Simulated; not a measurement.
# Te2Cu3O6Fe2, a composed functional: a self-consistent calculation at fixed positions

Program: an electronic-structure code (development build), plane waves with its own PAW datasets. The cell is a slab in vacuum. It was generated, and needn't be a real material.

## Input

Lengths are in Å, energies in eV and positions fractional. Keys for the starting density, mixing and convergence are left out.

```yaml
crystal:
  lattice:
    - [7.619104, 0.0, 0.0]
    - [1.349887, -5.122314, 0.0]
    - [0.0, 0.0, 21.1414644]
  atoms:
    - { symbol: Te, position: [0.854354, 0.905221, 0.53673345] }
    - { symbol: Te, position: [0.295745, 0.475663, 0.46142432] }
    - { symbol: Cu, position: [0.650922, 0.119213, 0.40205351] }
    - { symbol: Cu, position: [0.470761, 0.251504, 0.59794649] }
    - { symbol: O, position: [0.669066, 0.920023, 0.48180141] }
    - { symbol: O, position: [0.392571, 0.685242, 0.43387801] }
    - { symbol: O, position: [0.458891, 0.478539, 0.52096875] }
    - { symbol: O, position: [0.721518, 0.679931, 0.55584486] }
    - { symbol: Cu, position: [0.560837, 0.698695, 0.49639406] }
    - { symbol: O, position: [0.378192, 0.195239, 0.42207211] }
    - { symbol: O, position: [0.731239, 0.17745, 0.58126571] }
    - { symbol: Fe, position: [0.901465, 0.314722, 0.43063382] }
    - { symbol: Fe, position: [0.214056, 0.080765, 0.56912028] }
kpoints:
  mp_grid: { grid: [3, 4, 1], shift: [0.0, 0.5, 0.0] }
magnetization:
  spin_polarized: false
scf:
  occupations: { method: fermi_dirac }
  lower_state_search: "off"
hamiltonian:
  pseudopotentials: { kind: paw }
  xc: { exchange: { pbe: 0.85, rpbe: 0.15 }, correlation: pbesol }
efield:
  axis: 3
  dipole_correction: true
  amplitude: -0.057
basis:
  ecutwfc: 420
```

## Result

- Free energy: -46233.4560 eV per cell, -3556.4197 eV per atom (its zero depends on the PAW datasets)
- Energy extrapolated to zero smearing: -46232.8992 eV per cell
- Valence electrons: 157
- k-points at the start of the run: 6
- Spin: not polarised

Electrons near each atom are the smooth valence density's integral over a sphere (radii in Å: Te 1.40, Cu 1.40, O 0.95, Fe 1.40). The spheres may overlap, only waves up to 11 Å⁻¹ are summed, and the values aren't ionic charges.

| Atom | Electrons |
|---|---|
| Te 1 | 15.38 |
| Te 2 | 16.61 |
| Cu 3 | 18.43 |
| Cu 4 | 18.48 |
| O 5 | 6.01 |
| O 6 | 6.09 |
| O 7 | 6.03 |
| O 8 | 5.85 |
| Cu 9 | 21.32 |
| O 10 | 5.89 |
| O 11 | 5.78 |
| Fe 12 | 14.97 |
| Fe 13 | 14.99 |

Long-wave Fourier components of the smooth valence density, as its integral over the cell times exp(-iG·r), in electrons:

| h k l | d, Å | Re | Im |
|---|---|---|---|
| 0 0 1 | 21.142 | -142 | -0.74 |
| 0 0 2 | 10.571 | 104 | 1.36 |
| 1 0 0 | 7.368 | -43.5 | 17.1 |
| 0 0 3 | 7.047 | -53.3 | -1.75 |
| 1 0 1 | 6.957 | 45.5 | -17.1 |
| 1 0 -1 | 6.957 | 31.6 | -13.5 |
| 1 0 2 | 6.044 | -36.3 | 12.9 |
| 1 0 -2 | 6.044 | -15.6 | 8.28 |
| 0 0 4 | 5.285 | 6.04 | 1.82 |
| 0 1 0 | 5.122 | 10.8 | -25.4 |
| 1 0 3 | 5.093 | 19.1 | -5.88 |
| 1 0 -3 | 5.093 | 2.79 | -4.36 |
| 0 1 1 | 4.978 | -8.17 | 22.5 |
| 0 1 -1 | 4.978 | -7.41 | 13.2 |

This state isn't known to be the ground state.
